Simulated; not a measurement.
# MnO2H2, a composed functional: a self-consistent calculation at fixed positions

Program: an electronic-structure code (development build), plane waves with its own PAW datasets. The cell is a known structure type with other elements put in, then strained and with its atoms displaced. It was generated, and needn't be a real material.

## Input

Lengths are in Å, energies in eV and positions fractional. Keys for the starting density, mixing and convergence are left out.

```yaml
crystal:
  lattice:
    - [1.468869, 2.638724, 0.042088]
    - [-1.598819, 2.713751, 0.034375]
    - [0.0117, 0.066964, 4.732046]
  atoms:
    - { symbol: Mn, position: [0.949044, 0.989564, 0.990664], spin: 4.5 }
    - { symbol: O, position: [0.332245, 0.338624, 0.236028] }
    - { symbol: O, position: [0.702631, 0.62821, 0.777815] }
    - { symbol: H, position: [0.330022, 0.304858, 0.441827] }
    - { symbol: H, position: [0.674698, 0.67181, 0.577203] }
kpoints:
  mp_grid: { grid: [4, 4, 2], shift: [0, 0, 0] }
magnetization:
  spin_polarized: true
scf:
  occupations: { method: gaussian, width: 0.0107 }
hamiltonian:
  pseudopotentials: { kind: paw }
  xc:
    exchange: pbe
    correlation: pbe
    exx: { coeff: 0.324, omega: 0.295 }
basis:
  ecutwfc: 420
```

## Result

The hybrid ran on the mesh above. Its free energy and density were then corrected to a 7×7×4 mesh, by adding the change that a PBE run showed between the two meshes.

- Free energy: -5065.5941 eV per cell, -1013.1188 eV per atom (its zero depends on the PAW datasets)
- Valence electrons: 29
- k-points at the start of the run: 20
- Spin: collinear
- Total spin moment of the cell: about 5.0 μB

Electrons near each atom are the smooth valence density's integral over a sphere (radii in Å: Mn 1.40, O 0.95, H 0.66). The spheres may overlap, only waves up to 11 Å⁻¹ are summed, and the values aren't ionic charges. The spin moments are the program's own, from other spheres that don't overlap.

| Atom | Electrons | Spin moment, μB |
|---|---|---|
| Mn 1 | 14.72 | 4.03 |
| O 2 | 5.95 | 0.05 |
| O 3 | 6.01 | 0.05 |
| H 4 | 1.04 | 0.01 |
| H 5 | 1.09 | 0.01 |

Long-wave Fourier components of the smooth valence density, as its integral over the cell times exp(-iG·r), in electrons:

| h k l | d, Å | Re | Im |
|---|---|---|---|
| 0 0 1 | 4.731 | 12.7 | 0.72 |
| 0 1 0 | 2.717 | 4.19 | 0.08 |
| 1 1 0 | 2.673 | 4.38 | 3.62 |
| 1 0 0 | 2.605 | 5.40 | 3.36 |
| 0 1 1 | 2.365 | 2.33 | 0.70 |
| 0 0 2 | 2.365 | 1.91 | 1.64 |
| 1 1 1 | 2.356 | 14.7 | 3.50 |
| 0 1 -1 | 2.347 | 14.7 | 0.93 |
| 1 0 1 | 2.300 | 1.16 | 4.28 |
| 1 1 -1 | 2.299 | 1.59 | 2.55 |
| 1 0 -1 | 2.264 | 15.0 | 1.83 |
| 1 1 2 | 1.797 | 9.03 | 3.03 |
| 0 1 2 | 1.792 | 9.01 | 1.25 |
| 0 1 -2 | 1.776 | 10.2 | 0.30 |

This state isn't known to be the ground state.
